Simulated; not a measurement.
# Ni2SrCl6, PBE: a self-consistent calculation at fixed positions

Program: an electronic-structure code (development build), plane waves with its own PAW datasets. The cell is a crystal's, with a point defect. It was generated, and needn't be a real material.

## Input

Lengths are in Å, energies in eV and positions fractional. Keys for the starting density, mixing and convergence are left out.

```yaml
crystal:
  lattice:
    - [3.382724, 5.868883, -0.079177]
    - [-3.478687, 5.924287, 0.031948]
    - [-0.094918, -0.023291, 5.946838]
  atoms:
    - { symbol: Ni, position: [0.994078, 0.007045, 0.016229] }
    - { symbol: Ni, position: [0.994501, 0.976121, 0.518468] }
    - { symbol: Sr, position: [0.35225, 0.313935, 0.757594] }
    - { symbol: Cl, position: [0.155892, 0.681806, 0.239884] }
    - { symbol: Cl, position: [0.321859, 0.840329, 0.788626] }
    - { symbol: Cl, position: [0.187832, 0.115611, 0.204231] }
    - { symbol: Cl, position: [0.835484, 0.306806, 0.738772] }
    - { symbol: Cl, position: [0.672325, 0.165828, 0.233779] }
    - { symbol: Cl, position: [0.825978, 0.847758, 0.718442] }
kpoints:
  mp_grid: { grid: [3, 3, 3], shift: [0.0, 0.0, 0.0] }
magnetization:
  spin_polarized: false
scf:
  occupations: { method: fermi_dirac }
  lower_state_search: "off"
hamiltonian:
  pseudopotentials: { kind: paw }
  xc: pbe
basis:
  ecutwfc: 420
```

## Result

- Free energy: -21708.9784 eV per cell, -2412.1087 eV per atom (its zero depends on the PAW datasets)
- Energy extrapolated to zero smearing: -21708.7856 eV per cell
- Valence electrons: 88
- k-points at the start of the run: 14
- Spin: not polarised

Electrons near each atom are the smooth valence density's integral over a sphere (radii in Å: Ni 1.38, Sr 1.40, Cl 1.28). The spheres may overlap, only waves up to 11 Å⁻¹ are summed, and the values aren't ionic charges.

| Atom | Electrons |
|---|---|
| Ni 1 | 17.70 |
| Ni 2 | 17.48 |
| Sr 3 | 7.83 |
| Cl 4 | 6.21 |
| Cl 5 | 6.20 |
| Cl 6 | 6.28 |
| Cl 7 | 6.22 |
| Cl 8 | 6.21 |
| Cl 9 | 6.27 |

Long-wave Fourier components of the smooth valence density, as its integral over the cell times exp(-iG·r), in electrons:

| h k l | d, Å | Re | Im |
|---|---|---|---|
| 0 1 0 | 5.971 | 39.3 | -4.49 |
| 0 0 1 | 5.944 | 2.91 | 7.55 |
| 1 1 0 | 5.896 | 37.1 | 9.36 |
| 1 0 0 | 5.886 | 34.2 | -4.84 |
| 0 1 1 | 4.264 | 0.50 | -6.31 |
| 1 0 -1 | 4.251 | 2.58 | -0.53 |
| 1 1 -1 | 4.204 | -0.95 | -1.79 |
| 1 1 1 | 4.169 | 2.73 | -7.90 |
| 0 1 -1 | 4.163 | 2.32 | -1.40 |
| 1 0 1 | 4.118 | -4.19 | -6.53 |
| 1 2 0 | 3.435 | 25.4 | 2.23 |
| 1 -1 0 | 3.429 | 24.8 | -3.23 |
| 2 1 0 | 3.386 | 24.9 | 3.26 |
| 1 -1 -1 | 3.013 | 0.48 | -3.34 |

This state isn't known to be the ground state.
